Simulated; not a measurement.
# Zn8Sb8, r2SCAN: a self-consistent calculation at fixed positions

Program: an electronic-structure code (development build), plane waves with its own PAW datasets. The cell is strained, with displaced atoms. It was generated, and needn't be a real material.

## Input

Lengths are in Å, energies in eV and positions fractional. Keys for the starting density, mixing and convergence are left out.

```yaml
crystal:
  lattice:
    - [6.062882, -0.007122, -0.028266]
    - [-0.008867, 7.868313, -0.023909]
    - [-0.036889, -0.025064, 8.291074]
  atoms:
    - { symbol: Zn, position: [0.453285, 0.113376, 0.858984] }
    - { symbol: Zn, position: [0.069711, 0.897466, 0.352061] }
    - { symbol: Zn, position: [0.936254, 0.376155, 0.159128] }
    - { symbol: Zn, position: [0.487206, 0.571606, 0.62166] }
    - { symbol: Zn, position: [0.546819, 0.845595, 0.149957] }
    - { symbol: Zn, position: [0.953457, 0.120947, 0.614978] }
    - { symbol: Zn, position: [0.07759, 0.609037, 0.8867] }
    - { symbol: Zn, position: [0.453594, 0.373453, 0.361862] }
    - { symbol: Sb, position: [0.162199, 0.065424, 0.064534] }
    - { symbol: Sb, position: [0.344517, 0.951688, 0.63486] }
    - { symbol: Sb, position: [0.672036, 0.437537, 0.87987] }
    - { symbol: Sb, position: [0.905305, 0.557561, 0.389552] }
    - { symbol: Sb, position: [0.835246, 0.902845, 0.888507] }
    - { symbol: Sb, position: [0.701363, 0.083537, 0.419123] }
    - { symbol: Sb, position: [0.365817, 0.567596, 0.088469] }
    - { symbol: Sb, position: [0.111225, 0.408403, 0.59821] }
kpoints:
  mp_grid: { grid: [3, 3, 2], shift: [0.5, 0.5, 0.5] }
magnetization:
  spin_polarized: false
scf:
  occupations: { method: fermi_dirac }
  lower_state_search: "off"
hamiltonian:
  pseudopotentials: { kind: paw }
  xc: r2scan
basis:
  ecutwfc: 500
```

## Result

- Free energy: -78595.0794 eV per cell, -4912.1925 eV per atom (its zero depends on the PAW datasets)
- Energy extrapolated to zero smearing: -78595.0741 eV per cell
- Valence electrons: 216
- k-points at the start of the run: 9
- Spin: not polarised

Electrons near each atom are the smooth valence density's integral over a sphere (radii in Å: Zn 1.40, Sb 1.40). The spheres may overlap, only waves up to 11 Å⁻¹ are summed, and the values aren't ionic charges.

| Atom | Electrons |
|---|---|
| Zn 1 | 11.44 |
| Zn 2 | 11.06 |
| Zn 3 | 11.21 |
| Zn 4 | 11.13 |
| Zn 5 | 11.10 |
| Zn 6 | 11.63 |
| Zn 7 | 11.27 |
| Zn 8 | 11.07 |
| Sb 9 | 13.18 |
| Sb 10 | 13.18 |
| Sb 11 | 13.17 |
| Sb 12 | 13.37 |
| Sb 13 | 13.12 |
| Sb 14 | 13.26 |
| Sb 15 | 13.28 |
| Sb 16 | 13.39 |

Long-wave Fourier components of the smooth valence density, as its integral over the cell times exp(-iG·r), in electrons:

| h k l | d, Å | Re | Im |
|---|---|---|---|
| 0 0 1 | 8.291 | -0.28 | 3.53 |
| 0 1 0 | 7.868 | -3.38 | -5.57 |
| 1 0 0 | 6.063 | 5.93 | -3.84 |
| 0 1 -1 | 5.725 | -3.49 | 7.02 |
| 0 1 1 | 5.690 | 2.68 | 17.1 |
| 1 0 -1 | 4.915 | -10.3 | 2.32 |
| 1 0 1 | 4.873 | -3.91 | -7.16 |
| 1 -1 0 | 4.808 | -3.51 | 2.80 |
| 1 1 0 | 4.797 | 4.89 | -3.08 |
| 1 1 -1 | 4.172 | -2.41 | -1.80 |
| 1 -1 -1 | 4.165 | 1.69 | -6.13 |
| 1 -1 1 | 4.153 | 8.23 | -5.81 |
| 0 0 2 | 4.145 | 14.9 | 3.47 |
| 1 1 1 | 4.133 | -5.31 | -7.33 |

This state isn't known to be the ground state.
